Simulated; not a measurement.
# Cr3Al12, r2SCAN: a self-consistent calculation at fixed positions

Program: an electronic-structure code (development build), plane waves with its own PAW datasets. The cell is disordered. It was generated, and needn't be a real material.

## Input

Lengths are in Å, energies in eV and positions fractional. Keys for the starting density, mixing and convergence are left out.

```yaml
crystal:
  lattice:
    - [6.456092, -0.591477, -0.615232]
    - [-0.677386, 6.296288, 0.042239]
    - [0.05764, 0.471669, 6.009166]
  atoms:
    - { symbol: Cr, position: [0.080566, 0.518579, 0.556631] }
    - { symbol: Cr, position: [0.545032, 0.481802, 0.049034] }
    - { symbol: Al, position: [0.602031, 0.35524, 0.469406] }
    - { symbol: Cr, position: [0.412861, 0.835041, 0.76925] }
    - { symbol: Al, position: [0.873515, 0.324071, 0.214086] }
    - { symbol: Al, position: [0.768771, 0.216477, 0.822258] }
    - { symbol: Al, position: [0.226732, 0.242633, 0.339113] }
    - { symbol: Al, position: [0.05746, 0.936293, 0.591582] }
    - { symbol: Al, position: [0.156328, 0.533769, 0.989093] }
    - { symbol: Al, position: [0.31916, 0.221337, 0.772553] }
    - { symbol: Al, position: [0.011029, 0.009855, 0.052996] }
    - { symbol: Al, position: [0.816637, 0.723175, 0.31046] }
    - { symbol: Al, position: [0.598371, 0.997179, 0.143398] }
    - { symbol: Al, position: [0.769055, 0.646817, 0.720287] }
    - { symbol: Al, position: [0.430793, 0.675817, 0.372759] }
kpoints:
  mp_grid: { grid: [3, 3, 3], shift: [0.5, 0.5, 0.5] }
magnetization:
  spin_polarized: false
scf:
  occupations: { method: fermi_dirac, width: 0.0383 }
  lower_state_search: "off"
hamiltonian:
  pseudopotentials: { kind: paw }
  xc: r2scan
basis:
  ecutwfc: 500
```

## Result

- Free energy: -16624.5469 eV per cell, -1108.3031 eV per atom (its zero depends on the PAW datasets)
- Energy extrapolated to zero smearing: -16624.5151 eV per cell
- Valence electrons: 78
- k-points at the start of the run: 14
- Spin: not polarised

Electrons near each atom are the smooth valence density's integral over a sphere (radii in Å: Cr 1.40, Al 1.40). The spheres may overlap, only waves up to 11 Å⁻¹ are summed, and the values aren't ionic charges.

| Atom | Electrons |
|---|---|
| Cr 1 | 13.40 |
| Cr 2 | 13.46 |
| Al 3 | 2.54 |
| Cr 4 | 13.18 |
| Al 5 | 2.62 |
| Al 6 | 2.31 |
| Al 7 | 2.46 |
| Al 8 | 2.32 |
| Al 9 | 2.18 |
| Al 10 | 2.27 |
| Al 11 | 2.24 |
| Al 12 | 2.55 |
| Al 13 | 2.29 |
| Al 14 | 2.34 |
| Al 15 | 2.36 |

Long-wave Fourier components of the smooth valence density, as its integral over the cell times exp(-iG·r), in electrons:

| h k l | d, Å | Re | Im |
|---|---|---|---|
| 1 0 0 | 6.366 | -9.73 | -6.59 |
| 0 1 0 | 6.195 | -18.5 | 7.94 |
| 0 0 1 | 5.989 | 1.19 | 10.3 |
| 1 -1 0 | 4.935 | -7.65 | 4.67 |
| 1 0 -1 | 4.540 | -28.4 | 10.1 |
| 0 1 1 | 4.457 | -8.11 | 2.95 |
| 1 0 1 | 4.203 | -9.70 | 4.90 |
| 0 1 -1 | 4.169 | 11.5 | -7.66 |
| 1 1 0 | 4.069 | 2.18 | -6.56 |
| 1 -1 -1 | 4.039 | 20.5 | 11.2 |
| 1 -1 1 | 3.613 | 9.53 | -19.8 |
| 1 1 -1 | 3.374 | 9.82 | -2.09 |
| 1 1 1 | 3.357 | 23.3 | -12.7 |
| 2 0 0 | 3.183 | 16.6 | -4.98 |

This state isn't known to be the ground state.
